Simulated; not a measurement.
# SO4Zn, r2SCAN: a self-consistent calculation at fixed positions

Program: an electronic-structure code (development build), plane waves with its own PAW datasets. The cell is strained, with displaced atoms. It was generated, and needn't be a real material.

## Input

Lengths are in Å, energies in eV and positions fractional. Keys for the starting density, mixing and convergence are left out.

```yaml
crystal:
  lattice:
    - [-0.021221, 3.56098, 3.565663]
    - [3.582213, -0.037271, 3.581713]
    - [3.579272, 3.57409, -0.034331]
  atoms:
    - { symbol: S, position: [0.999433, 0.015277, 0.002017] }
    - { symbol: O, position: [0.914125, 0.87361, 0.865604] }
    - { symbol: O, position: [0.875635, 0.869124, 0.346481] }
    - { symbol: O, position: [0.365477, 0.897168, 0.877108] }
    - { symbol: O, position: [0.885632, 0.354081, 0.883907] }
    - { symbol: Zn, position: [0.744996, 0.75994, 0.755467] }
kpoints:
  mp_grid: { grid: [4, 4, 4], shift: [0.0, 0.0, 0.0] }
magnetization:
  spin_polarized: false
scf:
  occupations: { method: fermi_dirac, width: 0.0516 }
  lower_state_search: "off"
hamiltonian:
  pseudopotentials: { kind: paw }
  xc: r2scan
basis:
  ecutwfc: 500
```

## Result

- Free energy: -6500.6705 eV per cell, -1083.4451 eV per atom (its zero depends on the PAW datasets)
- Energy extrapolated to zero smearing: -6500.6705 eV per cell
- Valence electrons: 42
- k-points at the start of the run: 36
- Spin: not polarised

Electrons near each atom are the smooth valence density's integral over a sphere (radii in Å: S 1.32, O 0.95, Zn 1.40). The spheres may overlap, only waves up to 11 Å⁻¹ are summed, and the values aren't ionic charges.

| Atom | Electrons |
|---|---|
| S 1 | 10.36 |
| O 2 | 6.15 |
| O 3 | 6.15 |
| O 4 | 6.17 |
| O 5 | 6.20 |
| Zn 6 | 14.97 |

Long-wave Fourier components of the smooth valence density, as the integral over the cell of the density times exp(-iG·r), in electrons:

| h k l | d, Å | Re | Im |
|---|---|---|---|
| 0 1 0 | 4.166 | 12.3 | 15.9 |
| 0 0 1 | 4.162 | 11.9 | 16.3 |
| 1 0 0 | 4.141 | 11.7 | 15.5 |
| 1 1 1 | 4.109 | 11.1 | -16.1 |
| 0 1 1 | 3.591 | -4.33 | 0.71 |
| 1 1 0 | 3.591 | -5.29 | -0.07 |
| 1 0 1 | 3.586 | -3.58 | -0.05 |
| 0 1 -1 | 2.555 | 9.25 | -1.24 |
| 1 -1 0 | 2.546 | 9.14 | -0.27 |
| 1 0 -1 | 2.546 | 9.02 | -0.25 |
| 1 2 1 | 2.533 | 8.87 | -1.14 |
| 1 1 2 | 2.529 | 9.37 | -2.64 |
| 2 1 1 | 2.520 | 9.33 | 1.97 |
| 1 1 -1 | 2.175 | -3.47 | 1.39 |

This state isn't known to be the ground state.
